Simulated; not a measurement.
# Bi2O9SrTa2, r2SCAN: a self-consistent calculation at fixed positions

Program: an electronic-structure code (development build), plane waves with its own PAW datasets. The cell is strained, with displaced atoms. It was generated, and needn't be a real material.

## Input

Lengths are in Å, energies in eV and positions fractional. Keys for the starting density, mixing and convergence are left out.

```yaml
crystal:
  lattice:
    - [-1.99102791, 2.00062465, 12.69887081]
    - [1.98373757, -1.96306951, 12.69186626]
    - [1.98876113, 1.96080273, -12.69300496]
  atoms:
    - { symbol: Bi, position: [0.20128724, 0.17537615, 0.9765292] }
    - { symbol: Bi, position: [0.80622066, 0.79944603, 0.00219193] }
    - { symbol: O, position: [0.48109743, 0.49627046, 0.98028014] }
    - { symbol: O, position: [0.37853888, 0.35689123, 0.03534436] }
    - { symbol: O, position: [0.62091106, 0.65070575, 0.98209575] }
    - { symbol: Sr, position: [0.99793701, 0.0168301, 0.00985416] }
    - { symbol: O, position: [0.72975646, 0.23221831, 0.46497554] }
    - { symbol: O, position: [0.2325663, 0.72759385, 0.45518603] }
    - { symbol: O, position: [0.58501455, 0.07713979, 0.5115188] }
    - { symbol: O, position: [0.11084965, 0.58493759, 0.54874972] }
    - { symbol: O, position: [0.45821657, 0.93883975, 0.55445679] }
    - { symbol: O, position: [0.93185141, 0.4189303, 0.50224566] }
    - { symbol: Ta, position: [0.43354133, 0.41703665, 0.02346253] }
    - { symbol: Ta, position: [0.61442846, 0.6102112, 0.03780614] }
kpoints:
  mp_grid: { grid: [5, 5, 6], shift: [0.0, 0.5, 0.5] }
magnetization:
  spin_polarized: false
scf:
  occupations: { method: fermi_dirac }
  lower_state_search: "off"
hamiltonian:
  pseudopotentials: { kind: paw }
  xc: r2scan
basis:
  ecutwfc: 500
```

## Result

- Free energy: -53380.6475 eV per cell, -3812.9034 eV per atom (its zero depends on the PAW datasets)
- Energy extrapolated to zero smearing: -53380.5882 eV per cell
- Valence electrons: 120
- k-points at the start of the run: 75
- Spin: not polarised

Electrons near each atom are the smooth valence density's integral over a sphere (radii in Å: Bi 1.40, O 0.95, Sr 1.40, Ta 1.40). The spheres may overlap, only waves up to 11 Å⁻¹ are summed, and the values aren't ionic charges.

| Atom | Electrons |
|---|---|
| Bi 1 | 12.55 |
| Bi 2 | 12.46 |
| O 3 | 5.65 |
| O 4 | 6.01 |
| O 5 | 6.85 |
| Sr 6 | 8.01 |
| O 7 | 5.64 |
| O 8 | 5.64 |
| O 9 | 5.78 |
| O 10 | 5.77 |
| O 11 | 5.81 |
| O 12 | 5.81 |
| Ta 13 | 12.76 |
| Ta 14 | 14.35 |

Long-wave Fourier components of the smooth valence density, as the integral over the cell of the density times exp(-iG·r), in electrons:

| h k l | d, Å | Re | Im |
|---|---|---|---|
| 1 1 -1 | 12.695 | 1.82 | -0.14 |
| 2 2 -2 | 6.348 | 1.64 | -0.42 |
| 3 3 -3 | 4.232 | -21.2 | 1.46 |
| 1 0 -1 | 3.925 | -15.0 | -0.62 |
| 0 1 0 | 3.924 | -11.2 | 0.71 |
| 1 0 0 | 3.916 | -14.9 | 1.45 |
| 0 1 -1 | 3.912 | -11.1 | -1.34 |
| 2 1 -2 | 3.597 | -5.18 | 2.61 |
| 1 2 -1 | 3.595 | -2.84 | -2.28 |
| 2 1 -1 | 3.592 | -4.96 | -0.10 |
| 1 2 -2 | 3.584 | -0.14 | 1.14 |
| 4 4 -4 | 3.174 | -8.08 | 0.27 |
| 3 2 -3 | 3.130 | 29.4 | -2.92 |
| 2 3 -2 | 3.128 | 30.4 | -2.07 |

This state isn't known to be the ground state.
